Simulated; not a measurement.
# B6I6Br2S2, r2SCAN: a self-consistent calculation at fixed positions

Program: an electronic-structure code (development build), plane waves with its own PAW datasets. The cell is a known structure type with other elements put in, then strained and with its atoms displaced. It was generated, and needn't be a real material.

## Input

Lengths are in Å, energies in eV and positions fractional. Keys for the starting density, mixing and convergence are left out.

```yaml
crystal:
  lattice:
    - [7.695878, -0.00901, -0.018658]
    - [-0.004763, 4.049667, -0.003152]
    - [-2.241189, -0.007455, 12.88302]
  atoms:
    - { symbol: B, position: [0.300619, 0.753211, 0.93114] }
    - { symbol: B, position: [0.703286, 0.252433, 0.07597] }
    - { symbol: B, position: [0.703483, 0.735062, 0.78994] }
    - { symbol: B, position: [0.293907, 0.244941, 0.221803] }
    - { symbol: B, position: [0.252931, 0.238822, 0.554607] }
    - { symbol: B, position: [0.73739, 0.748531, 0.453433] }
    - { symbol: I, position: [0.943755, 0.2587, 0.863508] }
    - { symbol: I, position: [0.057265, 0.716988, 0.132104] }
    - { symbol: I, position: [0.955598, 0.249208, 0.375589] }
    - { symbol: I, position: [0.043699, 0.747469, 0.629819] }
    - { symbol: I, position: [0.402127, 0.244324, 0.766512] }
    - { symbol: I, position: [0.610624, 0.743574, 0.230198] }
    - { symbol: Br, position: [0.347253, 0.763841, 0.421739] }
    - { symbol: Br, position: [0.652709, 0.246654, 0.567854] }
    - { symbol: S, position: [0.618303, 0.725744, 0.965065] }
    - { symbol: S, position: [0.367792, 0.235614, 0.060071] }
kpoints:
  mp_grid: { grid: [3, 5, 2], shift: [0.0, 0.5, 0.0] }
magnetization:
  spin_polarized: false
scf:
  occupations: { method: fermi_dirac, width: 0.0948 }
  lower_state_search: "off"
hamiltonian:
  pseudopotentials: { kind: paw }
  xc: r2scan
basis:
  ecutwfc: 500
```

## Result

- Free energy: -53482.2650 eV per cell, -3342.6416 eV per atom (its zero depends on the PAW datasets)
- Energy extrapolated to zero smearing: -53482.0710 eV per cell
- Valence electrons: 146
- k-points at the start of the run: 16
- Spin: not polarised

Electrons near each atom are the smooth valence density's integral over a sphere (radii in Å: B 1.15, I 1.40, Br 1.40, S 1.32). The spheres may overlap, only waves up to 11 Å⁻¹ are summed, and the values aren't ionic charges.

| Atom | Electrons |
|---|---|
| B 1 | 1.93 |
| B 2 | 1.94 |
| B 3 | 1.93 |
| B 4 | 1.96 |
| B 5 | 1.88 |
| B 6 | 1.87 |
| I 7 | 14.96 |
| I 8 | 14.96 |
| I 9 | 14.97 |
| I 10 | 14.97 |
| I 11 | 14.94 |
| I 12 | 14.94 |
| Br 13 | 5.93 |
| Br 14 | 5.94 |
| S 15 | 5.05 |
| S 16 | 5.05 |

Long-wave Fourier components of the smooth valence density, as its integral over the cell times exp(-iG·r), in electrons:

| h k l | d, Å | Re | Im |
|---|---|---|---|
| 0 0 1 | 12.877 | 2.49 | -0.56 |
| 1 0 0 | 7.579 | 16.6 | 0.61 |
| 1 0 -1 | 7.093 | -15.3 | -0.72 |
| 0 0 2 | 6.439 | -15.7 | -1.48 |
| 1 0 1 | 6.086 | 2.58 | 0.36 |
| 1 0 -2 | 5.391 | 20.4 | -0.41 |
| 1 0 2 | 4.534 | -1.84 | 0.54 |
| 0 0 3 | 4.293 | -11.2 | -3.11 |
| 0 1 0 | 4.050 | -3.20 | -0.31 |
| 1 0 -3 | 4.049 | 20.1 | -1.47 |
| 0 1 -1 | 3.865 | -25.2 | -0.51 |
| 0 1 1 | 3.861 | 19.6 | 2.61 |
| 2 0 -1 | 3.820 | 20.3 | -3.33 |
| 2 0 0 | 3.789 | 33.3 | -0.67 |

This state isn't known to be the ground state.
